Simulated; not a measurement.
# O6Pb2SeMg, a composed functional: a self-consistent calculation at fixed positions

Program: an electronic-structure code (development build), plane waves with its own PAW datasets. The cell is a known structure type with other elements put in, then strained and with its atoms displaced. It was generated, and needn't be a real material.

## Input

Lengths are in Å, energies in eV and positions fractional. Keys for the starting density, mixing and convergence are left out.

```yaml
crystal:
  lattice:
    - [0.018184, 3.952429, 3.841511]
    - [3.924132, 0.04517, 3.814525]
    - [3.946879, 3.94819, 0.022423]
  atoms:
    - { symbol: O, position: [0.747413, 0.250338, 0.245454] }
    - { symbol: O, position: [0.255024, 0.752082, 0.250256] }
    - { symbol: O, position: [0.269744, 0.731985, 0.748006] }
    - { symbol: O, position: [0.741883, 0.244978, 0.738894] }
    - { symbol: O, position: [0.244357, 0.252899, 0.743317] }
    - { symbol: O, position: [0.736315, 0.749328, 0.242519] }
    - { symbol: Pb, position: [0.24678, 0.284794, 0.224504] }
    - { symbol: Pb, position: [0.772377, 0.756961, 0.716331] }
    - { symbol: Se, position: [0.50641, 0.509491, 0.4887] }
    - { symbol: Mg, position: [0.992682, 0.000589, 0.003063] }
kpoints:
  mp_grid: { grid: [4, 4, 4], shift: [0.0, 0.5, 0.5] }
magnetization:
  spin_polarized: false
scf:
  occupations: { method: cold, width: 0.0178 }
  lower_state_search: "off"
hamiltonian:
  pseudopotentials: { kind: paw }
  xc: { exchange: { slater: 0.71, rpw86: 0.29 }, correlation: pbesol }
basis:
  ecutwfc: 420
```

## Result

- Free energy: -33960.5337 eV per cell, -3396.0534 eV per atom (its zero depends on the PAW datasets)
- Energy extrapolated to zero smearing: -33960.5336 eV per cell
- Valence electrons: 90
- k-points at the start of the run: 32
- Spin: not polarised

Electrons near each atom are the smooth valence density's integral over a sphere (radii in Å: O 0.95, Pb 1.40, Se 1.40, Mg 1.40). The spheres may overlap, only waves up to 11 Å⁻¹ are summed, and the values aren't ionic charges.

| Atom | Electrons |
|---|---|
| O 1 | 5.61 |
| O 2 | 5.62 |
| O 3 | 5.63 |
| O 4 | 5.62 |
| O 5 | 5.60 |
| O 6 | 5.70 |
| Pb 7 | 11.83 |
| Pb 8 | 11.82 |
| Se 9 | 16.31 |
| Mg 10 | 10.28 |

Long-wave Fourier components of the smooth valence density, as its integral over the cell times exp(-iG·r), in electrons:

| h k l | d, Å | Re | Im |
|---|---|---|---|
| 1 1 1 | 4.524 | -5.15 | 0.39 |
| 1 0 0 | 4.497 | -4.39 | 0.78 |
| 0 0 1 | 4.489 | -5.31 | -1.13 |
| 0 1 0 | 4.455 | -6.74 | 0.85 |
| 1 0 1 | 3.927 | 11.6 | -1.45 |
| 0 1 1 | 3.926 | 11.6 | -1.02 |
| 1 1 0 | 3.817 | 11.7 | 2.23 |
| 1 1 2 | 2.791 | 21.9 | 2.99 |
| 1 -1 0 | 2.762 | 21.9 | 2.96 |
| 2 1 1 | 2.755 | 22.0 | -3.21 |
| 1 0 -1 | 2.738 | 21.3 | -3.60 |
| 1 2 1 | 2.735 | 21.5 | -3.45 |
| 0 1 -1 | 2.720 | 20.9 | -4.38 |
| 2 1 2 | 2.377 | -0.87 | 0.37 |

This state isn't known to be the ground state.
